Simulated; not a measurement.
# Hg2I2S2, a composed functional: a self-consistent calculation at fixed positions

Program: an electronic-structure code (development build), plane waves with its own PAW datasets. The cell is a known structure type with other elements put in, then strained and with its atoms displaced. It was generated, and needn't be a real material.

## Input

Lengths are in Å, energies in eV and positions fractional. Keys for the starting density, mixing and convergence are left out.

```yaml
crystal:
  lattice:
    - [6.535037, -0.057462, -0.090038]
    - [-0.039384, 4.620558, 0.017882]
    - [-0.338301, 0.038376, 9.219643]
  atoms:
    - { symbol: Hg, position: [0.009298, 0.266919, 0.184644] }
    - { symbol: Hg, position: [0.967884, 0.740376, 0.794144] }
    - { symbol: I, position: [0.752125, 0.239062, 0.015858] }
    - { symbol: I, position: [0.309077, 0.775014, 0.978815] }
    - { symbol: S, position: [0.314913, 0.240932, 0.390109] }
    - { symbol: S, position: [0.66001, 0.719962, 0.650029] }
kpoints:
  mp_grid: { grid: [3, 4, 2], shift: [0.0, 0.0, 0.5] }
magnetization:
  spin_polarized: false
scf:
  occupations: { method: gaussian, width: 0.1617 }
  lower_state_search: "off"
hamiltonian:
  pseudopotentials: { kind: paw }
  xc: { exchange: { rpw86: 0.51, rpbe: 0.49 }, correlation: lda }
basis:
  ecutwfc: 420
```

## Result

- Free energy: -44976.2502 eV per cell, -7496.0417 eV per atom (its zero depends on the PAW datasets)
- Energy extrapolated to zero smearing: -44976.1697 eV per cell
- Valence electrons: 86
- k-points at the start of the run: 12
- Spin: not polarised

Electrons near each atom are the smooth valence density's integral over a sphere (radii in Å: Hg 1.40, I 1.40, S 1.32). The spheres may overlap, only waves up to 11 Å⁻¹ are summed, and the values aren't ionic charges.

| Atom | Electrons |
|---|---|
| Hg 1 | 18.78 |
| Hg 2 | 18.56 |
| I 3 | 15.40 |
| I 4 | 15.07 |
| S 5 | 4.89 |
| S 6 | 5.04 |

Long-wave Fourier components of the smooth valence density, as its integral over the cell times exp(-iG·r), in electrons:

| h k l | d, Å | Re | Im |
|---|---|---|---|
| 0 0 1 | 9.214 | 36.7 | 2.34 |
| 1 0 0 | 6.527 | 25.1 | 3.12 |
| 1 0 -1 | 5.457 | 16.3 | 3.55 |
| 1 0 1 | 5.204 | 2.35 | 1.38 |
| 0 1 0 | 4.620 | -0.23 | -0.15 |
| 0 0 2 | 4.607 | 0.92 | -2.28 |
| 0 1 1 | 4.142 | -35.0 | -1.25 |
| 0 1 -1 | 4.118 | 39.1 | -1.35 |
| 1 0 -2 | 3.856 | -35.3 | 1.39 |
| 1 -1 0 | 3.801 | -15.9 | 3.36 |
| 1 1 0 | 3.741 | 10.2 | -6.83 |
| 1 0 2 | 3.678 | -16.2 | -6.24 |
| 1 -1 -1 | 3.559 | -50.5 | 2.78 |
| 1 1 -1 | 3.494 | 45.1 | -5.21 |

This state isn't known to be the ground state.
